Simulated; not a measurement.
# Y2F2Bi2S4, a composed functional: a self-consistent calculation at fixed positions

Program: an electronic-structure code (development build), plane waves with its own PAW datasets. The cell is a known structure type with other elements put in, at an estimated volume. It was generated, and needn't be a real material.

## Input

Lengths are in Å, energies in eV and positions fractional. Keys for the starting density, mixing and convergence are left out.

```yaml
crystal:
  lattice:
    - [4.004688, 0.0, 0.0]
    - [0.0, 4.004688, 0.0]
    - [0.0, 0.0, 13.562334]
  atoms:
    - { symbol: "Y", position: [0.25, 0.25, 0.1025] }
    - { symbol: "Y", position: [0.75, 0.75, 0.8975] }
    - { symbol: F, position: [0.75, 0.25, 0.0] }
    - { symbol: F, position: [0.25, 0.75, 0.0] }
    - { symbol: Bi, position: [0.25, 0.25, 0.6286] }
    - { symbol: Bi, position: [0.75, 0.75, 0.3714] }
    - { symbol: S, position: [0.25, 0.25, 0.379] }
    - { symbol: S, position: [0.75, 0.75, 0.621] }
    - { symbol: S, position: [0.25, 0.25, 0.811] }
    - { symbol: S, position: [0.75, 0.75, 0.189] }
kpoints:
  mp_grid: { grid: [5, 5, 2], shift: [0.5, 0.5, 0.0] }
magnetization:
  spin_polarized: false
scf:
  occupations: { method: fermi_dirac }
  lower_state_search: "off"
hamiltonian:
  pseudopotentials: { kind: paw }
  xc: { exchange: { b88: 0.56, rpbe: 0.44 }, correlation: pbesol }
total_charge: -1
basis:
  ecutwfc: 420
```

## Result

- Free energy: -37878.8562 eV per cell, -3787.8856 eV per atom (its zero depends on the PAW datasets)
- Energy extrapolated to zero smearing: -37878.7591 eV per cell
- Valence electrons: 91
- k-points at the start of the run: 12
- Spin: not polarised

Electrons near each atom are the smooth valence density's integral over a sphere (radii in Å: Y 1.40, F 0.96, Bi 1.40, S 1.32). The spheres may overlap, only waves up to 11 Å⁻¹ are summed, and the values aren't ionic charges.

| Atom | Electrons |
|---|---|
| Y 1 | 8.81 |
| Y 2 | 8.81 |
| F 3 | 6.75 |
| F 4 | 6.75 |
| Bi 5 | 12.85 |
| Bi 6 | 12.85 |
| S 7 | 5.30 |
| S 8 | 5.30 |
| S 9 | 5.43 |
| S 10 | 5.43 |

Long-wave Fourier components of the smooth valence density, as its integral over the cell times exp(-iG·r), in electrons:

| h k l | d, Å | Re | Im |
|---|---|---|---|
| 0 0 1 | 13.562 | 6.48 | 0.00 |
| 0 0 2 | 6.781 | 10.3 | 0.00 |
| 0 0 3 | 4.521 | 21.4 | 0.00 |
| 0 1 1 | 3.841 | 7.97 | 0.00 |
| 0 1 -1 | 3.841 | -7.97 | 0.00 |
| 1 0 1 | 3.841 | 7.97 | 0.00 |
| 1 0 -1 | 3.841 | -7.97 | 0.00 |
| 0 1 2 | 3.448 | -18.4 | 0.00 |
| 0 1 -2 | 3.448 | 18.4 | 0.00 |
| 1 0 2 | 3.448 | -18.4 | 0.00 |
| 1 0 -2 | 3.448 | 18.4 | 0.00 |
| 0 0 4 | 3.391 | -22.5 | 0.00 |
| 0 1 3 | 2.998 | -5.52 | 0.00 |
| 0 1 -3 | 2.998 | 5.52 | 0.00 |

This state isn't known to be the ground state.
